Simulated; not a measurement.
# V3O8Li2, PBE: a self-consistent calculation at fixed positions

Program: an electronic-structure code (development build), plane waves with its own PAW datasets. The cell is a crystal's, with a point defect. It was generated, and needn't be a real material.

## Input

Lengths are in Å, energies in eV and positions fractional. Keys for the starting density, mixing and convergence are left out.

```yaml
crystal:
  lattice:
    - [-0.056686, 3.944991, 3.952978]
    - [4.119651, -0.082386, 3.978678]
    - [4.162482, 4.013523, -0.125218]
  atoms:
    - { symbol: V, position: [0.00019, 0.505062, 0.497171], spin: 2.0 }
    - { symbol: V, position: [0.497752, 0.495758, 0.995546], spin: 2.0 }
    - { symbol: V, position: [0.498851, 0.002204, 0.496664], spin: -2.0 }
    - { symbol: O, position: [0.2639, 0.26229, 0.258513] }
    - { symbol: O, position: [0.286877, 0.735613, 0.737188] }
    - { symbol: O, position: [0.247065, 0.267322, 0.720243] }
    - { symbol: O, position: [0.741077, 0.291391, 0.731892] }
    - { symbol: O, position: [0.72385, 0.262341, 0.261177] }
    - { symbol: O, position: [0.737264, 0.732831, 0.741946] }
    - { symbol: O, position: [0.253707, 0.714732, 0.265122] }
    - { symbol: O, position: [0.75003, 0.722827, 0.289506] }
    - { symbol: Li, position: [0.125531, 0.130513, 0.119536] }
    - { symbol: Li, position: [0.870891, 0.871796, 0.873296] }
kpoints:
  mp_grid: { grid: [4, 4, 4], shift: [0.5, 0.0, 0.0] }
magnetization:
  spin_polarized: true
scf:
  occupations: { method: fermi_dirac, width: 0.0349 }
hamiltonian:
  pseudopotentials: { kind: paw }
  xc: pbe
basis:
  ecutwfc: 420
```

## Result

- Free energy: -13693.4412 eV per cell, -1053.3416 eV per atom (its zero depends on the PAW datasets)
- Energy extrapolated to zero smearing: -13693.4341 eV per cell
- Valence electrons: 93
- k-points at the start of the run: 32
- Spin: collinear
- Total spin moment of the cell: about -1.0 μB

Electrons near each atom are the smooth valence density's integral over a sphere (radii in Å: V 1.40, O 0.95, Li 1.40). The spheres may overlap, only waves up to 11 Å⁻¹ are summed, and the values aren't ionic charges. The spin moments are the program's own, from other spheres that don't overlap.

| Atom | Electrons | Spin moment, μB |
|---|---|---|
| V 1 | 13.57 | -0.12 |
| V 2 | 13.22 | -0.30 |
| V 3 | 13.05 | -0.43 |
| O 4 | 5.77 | 0.01 |
| O 5 | 5.64 | 0.03 |
| O 6 | 5.62 | 0.01 |
| O 7 | 5.63 | 0.01 |
| O 8 | 5.61 | 0.04 |
| O 9 | 5.76 | 0.01 |
| O 10 | 5.62 | 0.02 |
| O 11 | 5.63 | 0.01 |
| Li 12 | 3.87 | 0.00 |
| Li 13 | 3.66 | 0.00 |

Long-wave Fourier components of the smooth valence density, as its integral over the cell times exp(-iG·r), in electrons:

| h k l | d, Å | Re | Im |
|---|---|---|---|
| 0 0 1 | 4.793 | -11.9 | 0.02 |
| 0 1 0 | 4.728 | -13.1 | -0.15 |
| 1 0 0 | 4.682 | -10.5 | -0.12 |
| 1 1 1 | 4.598 | 32.1 | 0.58 |
| 0 1 1 | 4.168 | -9.55 | -1.11 |
| 1 1 0 | 4.025 | -9.69 | -0.06 |
| 1 0 1 | 4.018 | -9.60 | -1.02 |
| 1 0 -1 | 2.932 | -3.71 | 0.15 |
| 1 -1 0 | 2.899 | -3.60 | -0.77 |
| 0 1 -1 | 2.899 | -3.15 | -0.33 |
| 1 1 2 | 2.887 | -12.3 | 0.20 |
| 1 2 1 | 2.861 | -12.4 | -0.56 |
| 2 1 1 | 2.792 | -11.9 | -1.84 |
| 0 1 2 | 2.520 | -8.26 | -0.40 |

This state isn't known to be the ground state.
